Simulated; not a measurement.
# CsFe2Sb2, a composed functional: a self-consistent calculation at fixed positions

Program: an electronic-structure code (development build), plane waves with its own PAW datasets. The cell is strained, with displaced atoms. It was generated, and needn't be a real material.

## Input

Lengths are in Å, energies in eV and positions fractional. Keys for the starting density, mixing and convergence are left out.

```yaml
crystal:
  lattice:
    - [0.001159, 4.075975, -0.001306]
    - [4.083463, 0.001159, 0.001013]
    - [2.040466, 2.040945, -7.435075]
  atoms:
    - { symbol: Cs, position: [0.993743, 0.999491, 0.005497] }
    - { symbol: Fe, position: [0.729172, 0.257537, 0.496847] }
    - { symbol: Fe, position: [0.238007, 0.77767, 0.498703] }
    - { symbol: Sb, position: [0.364172, 0.382533, 0.258409] }
    - { symbol: Sb, position: [0.616817, 0.640053, 0.744676] }
kpoints:
  mp_grid: { grid: [5, 5, 3], shift: [0.5, 0.5, 0.5] }
magnetization:
  spin_polarized: false
scf:
  occupations: { method: cold, width: 0.0215 }
  lower_state_search: "off"
hamiltonian:
  pseudopotentials: { kind: paw }
  xc: { exchange: { slater: 0.25, b88: 0.75 }, correlation: pbe }
basis:
  ecutwfc: 420
```

## Result

- Free energy: -27453.1954 eV per cell, -5490.6391 eV per atom (its zero depends on the PAW datasets)
- Energy extrapolated to zero smearing: -27453.1950 eV per cell
- Valence electrons: 71
- k-points at the start of the run: 38
- Spin: not polarised

Electrons near each atom are the smooth valence density's integral over a sphere (radii in Å: Cs 1.40, Fe 1.40, Sb 1.40). The spheres may overlap, only waves up to 11 Å⁻¹ are summed, and the values aren't ionic charges.

| Atom | Electrons |
|---|---|
| Cs 1 | 6.76 |
| Fe 2 | 15.37 |
| Fe 3 | 15.37 |
| Sb 4 | 13.17 |
| Sb 5 | 13.13 |

Long-wave Fourier components of the smooth valence density, as its integral over the cell times exp(-iG·r), in electrons:

| h k l | d, Å | Re | Im |
|---|---|---|---|
| 0 0 1 | 7.435 | -24.0 | -0.66 |
| 0 1 0 | 3.938 | -8.58 | 0.88 |
| 0 1 1 | 3.937 | -12.1 | 1.24 |
| 1 0 1 | 3.932 | -9.19 | -0.61 |
| 1 0 0 | 3.930 | -11.2 | -0.80 |
| 0 0 2 | 3.717 | 8.85 | 0.82 |
| 0 1 -1 | 3.152 | 15.7 | -0.56 |
| 0 1 2 | 3.151 | 18.7 | -1.59 |
| 1 0 2 | 3.149 | 16.2 | 0.34 |
| 1 0 -1 | 3.147 | 17.3 | 1.22 |
| 1 1 1 | 2.886 | -2.20 | -0.48 |
| 1 -1 0 | 2.884 | -1.94 | -2.38 |
| 1 1 2 | 2.690 | 22.7 | 0.40 |
| 1 1 0 | 2.690 | 23.0 | -0.06 |

This state isn't known to be the ground state.
